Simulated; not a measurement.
# Sr2Au2O4, PBE0: a self-consistent calculation at fixed positions

Program: an electronic-structure code (development build), plane waves with its own PAW datasets. The cell is a known structure type with other elements put in, then strained and with its atoms displaced. It was generated, and needn't be a real material.

## Input

Lengths are in Å, energies in eV and positions fractional. Keys for the starting density, mixing and convergence are left out.

```yaml
crystal:
  lattice:
    - [3.740138, 0.075794, 0.017879]
    - [1.696913, -8.615686, 0.069157]
    - [-0.019547, 0.028817, -4.161096]
  atoms:
    - { symbol: Sr, position: [0.322742, 0.341123, 0.743367] }
    - { symbol: Sr, position: [0.670819, 0.657725, 0.243327] }
    - { symbol: Au, position: [0.077124, 0.879657, 0.749162] }
    - { symbol: Au, position: [0.935931, 0.122359, 0.244203] }
    - { symbol: O, position: [0.941297, 0.115325, 0.752879] }
    - { symbol: O, position: [0.072797, 0.886342, 0.261922] }
    - { symbol: O, position: [0.16552, 0.637646, 0.743247] }
    - { symbol: O, position: [0.833299, 0.361289, 0.242703] }
kpoints:
  mp_grid: { grid: [3, 1, 3], shift: [0, 0, 0] }
magnetization:
  spin_polarized: false
scf:
  occupations: { method: cold, width: 0.0228 }
hamiltonian:
  pseudopotentials: { kind: paw }
  xc: pbe0
basis:
  ecutwfc: 420
```

## Result

The hybrid ran on the mesh above. Its free energy and density were then corrected to a 5×2×4 mesh, by adding the change that a PBE run showed between the two meshes.

- Free energy: -35660.2836 eV per cell, -4457.5354 eV per atom (its zero depends on the PAW datasets)
- Valence electrons: 82
- k-points at the start of the run: 5
- Spin: not polarised

Electrons near each atom are the smooth valence density's integral over a sphere (radii in Å: Sr 1.40, Au 1.40, O 0.95). The spheres may overlap, only waves up to 11 Å⁻¹ are summed, and the values aren't ionic charges.

| Atom | Electrons |
|---|---|
| Sr 1 | 7.99 |
| Sr 2 | 7.99 |
| Au 3 | 18.15 |
| Au 4 | 18.16 |
| O 5 | 5.72 |
| O 6 | 5.71 |
| O 7 | 5.62 |
| O 8 | 5.63 |

Long-wave Fourier components of the smooth valence density, as its integral over the cell times exp(-iG·r), in electrons:

| h k l | d, Å | Re | Im |
|---|---|---|---|
| 0 1 0 | 8.648 | 17.3 | -0.27 |
| 0 2 0 | 4.324 | -4.33 | -0.08 |
| 0 0 1 | 4.161 | 0.17 | 0.03 |
| 0 1 -1 | 3.770 | 10.5 | -0.74 |
| 0 1 1 | 3.729 | -10.3 | -0.52 |
| 1 0 0 | 3.684 | 33.4 | -1.50 |
| 1 1 0 | 3.623 | 32.5 | -1.78 |
| 1 -1 0 | 3.196 | 13.2 | -0.29 |
| 1 2 0 | 3.080 | 16.7 | -0.68 |
| 0 2 -1 | 3.019 | 14.0 | -1.04 |
| 0 2 1 | 2.977 | -13.8 | -0.63 |
| 0 3 0 | 2.883 | -3.45 | 0.54 |
| 1 0 -1 | 2.768 | -20.7 | 1.01 |
| 1 1 -1 | 2.750 | 19.6 | -0.90 |

This state isn't known to be the ground state.
